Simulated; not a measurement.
# PtSc, PBE with spin-orbit coupling: a self-consistent calculation at fixed positions

Program: an electronic-structure code (development build), plane waves with its own PAW datasets. The cell matches entry 1523662 of the Crystallography Open Database, at 0.965 times its volume per atom.

## Input

Lengths are in Å, energies in eV and positions fractional. Keys for the starting density, mixing and convergence are left out.

```yaml
crystal:
  lattice:
    - [3.22977193, 0.0, 0.0]
    - [0.0, 3.22977193, 0.0]
    - [0.0, 0.0, 3.22977193]
  atoms:
    - { symbol: Pt, position: [0.0, 0.0, 0.0] }
    - { symbol: Sc, position: [0.5, 0.5, 0.5] }
kpoints:
  mp_grid: { grid: [6, 6, 6], shift: [0.5, 0.5, 0.5] }
magnetization:
  noncollinear: true
  spin_orbit: true
scf:
  occupations: { method: methfessel_paxton, width: 0.0838 }
hamiltonian:
  pseudopotentials: { kind: paw_fr }
  xc: pbe
basis:
  ecutwfc: 420
```

## Result

- Free energy: -14695.6998 eV per cell, -7347.8499 eV per atom (its zero depends on the PAW datasets)
- Energy extrapolated to zero smearing: -14695.6998 eV per cell
- Valence electrons: 29
- k-points at the start of the run: 10
- Spin: spinor wavefunctions, with every site's spin moment under 0.01 μB

Electrons near each atom are the smooth valence density's integral over a sphere (radii in Å: Pt 1.40, Sc 1.40). The spheres may overlap, only waves up to 11 Å⁻¹ are summed, and the values aren't ionic charges.

| Atom | Electrons |
|---|---|
| Pt 1 | 17.09 |
| Sc 2 | 9.78 |

Long-wave Fourier components of the smooth valence density, as its integral over the cell times exp(-iG·r), in electrons:

| h k l | d, Å | Re | Im |
|---|---|---|---|
| 0 0 1 | 3.230 | 4.89 | 0.00 |
| 0 1 0 | 3.230 | 4.89 | 0.00 |
| 1 0 0 | 3.230 | 4.89 | 0.00 |
| 0 1 1 | 2.284 | 12.6 | 0.00 |
| 0 1 -1 | 2.284 | 12.6 | 0.00 |
| 1 0 1 | 2.284 | 12.6 | 0.00 |
| 1 0 -1 | 2.284 | 12.6 | 0.00 |
| 1 1 0 | 2.284 | 12.6 | 0.00 |
| 1 -1 0 | 2.284 | 12.6 | 0.00 |
| 1 1 1 | 1.865 | 1.81 | 0.00 |
| 1 1 -1 | 1.865 | 1.81 | 0.00 |
| 1 -1 1 | 1.865 | 1.81 | 0.00 |
| 1 -1 -1 | 1.865 | 1.81 | 0.00 |
| 0 0 2 | 1.615 | 6.83 | 0.00 |

This state isn't known to be the ground state.
